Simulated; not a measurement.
# Zn2Mn4Te8, r2SCAN: a self-consistent calculation at fixed positions

Program: an electronic-structure code (development build), plane waves with its own PAW datasets. The cell is a known structure type with other elements put in, at an estimated volume. It was generated, and needn't be a real material.

## Input

Lengths are in Å, energies in eV and positions fractional. Keys for the starting density, mixing and convergence are left out.

```yaml
crystal:
  lattice:
    - [0.0, 7.59712, 0.0]
    - [7.59712, 0.0, 0.0]
    - [3.79856, 3.79856, -6.131336]
  atoms:
    - { symbol: Zn, position: [0.0, 0.0, 0.0] }
    - { symbol: Zn, position: [0.75, 0.25, 0.5] }
    - { symbol: Mn, position: [0.875, 0.625, 0.75] }
    - { symbol: Mn, position: [0.375, 0.625, 0.25] }
    - { symbol: Mn, position: [0.375, 0.625, 0.75] }
    - { symbol: Mn, position: [0.375, 0.125, 0.25] }
    - { symbol: Te, position: [0.613, 0.386, 0.228] }
    - { symbol: Te, position: [0.136, 0.409, 0.728] }
    - { symbol: Te, position: [0.159, 0.386, 0.228] }
    - { symbol: Te, position: [0.136, 0.863, 0.728] }
    - { symbol: Te, position: [0.137, 0.864, 0.272] }
    - { symbol: Te, position: [0.614, 0.387, 0.772] }
    - { symbol: Te, position: [0.591, 0.864, 0.272] }
    - { symbol: Te, position: [0.614, 0.841, 0.772] }
kpoints:
  mp_grid: { grid: [3, 3, 3], shift: [0.0, 0.0, 0.5] }
magnetization:
  spin_polarized: false
scf:
  occupations: { method: fermi_dirac }
  lower_state_search: "off"
hamiltonian:
  pseudopotentials: { kind: paw }
  xc: r2scan
basis:
  ecutwfc: 500
```

## Result

- Free energy: -78223.0119 eV per cell, -5587.3580 eV per atom (its zero depends on the PAW datasets)
- Energy extrapolated to zero smearing: -78222.5964 eV per cell
- Valence electrons: 212
- k-points at the start of the run: 6
- Spin: not polarised

Electrons near each atom are the smooth valence density's integral over a sphere (radii in Å: Zn 1.40, Mn 1.40, Te 1.40). The spheres may overlap, only waves up to 11 Å⁻¹ are summed, and the values aren't ionic charges.

| Atom | Electrons |
|---|---|
| Zn 1 | 11.24 |
| Zn 2 | 11.24 |
| Mn 3 | 14.53 |
| Mn 4 | 14.53 |
| Mn 5 | 14.53 |
| Mn 6 | 14.53 |
| Te 7 | 14.18 |
| Te 8 | 14.18 |
| Te 9 | 14.18 |
| Te 10 | 14.18 |
| Te 11 | 14.18 |
| Te 12 | 14.18 |
| Te 13 | 14.18 |
| Te 14 | 14.18 |

Long-wave Fourier components of the smooth valence density, as its integral over the cell times exp(-iG·r), in electrons:

| h k l | d, Å | Re | Im |
|---|---|---|---|
| 0 1 0 | 6.458 | -16.9 | 16.9 |
| 0 1 1 | 6.458 | -16.9 | -16.9 |
| 1 0 0 | 6.458 | -16.9 | -16.9 |
| 1 0 1 | 6.458 | -16.9 | 16.9 |
| 1 1 0 | 4.040 | 21.0 | 0.00 |
| 1 1 2 | 4.040 | 21.0 | 0.00 |
| 1 -1 1 | 4.040 | 21.0 | 0.00 |
| 1 -1 -1 | 4.040 | 21.0 | 0.00 |
| 0 2 1 | 3.799 | 20.5 | 0.00 |
| 2 0 1 | 3.799 | 20.5 | 0.00 |
| 0 1 2 | 3.600 | 23.5 | -23.5 |
| 0 1 -1 | 3.600 | 23.5 | 23.5 |
| 1 0 2 | 3.600 | 23.5 | 23.5 |
| 1 0 -1 | 3.600 | 23.5 | -23.5 |

This state isn't known to be the ground state.
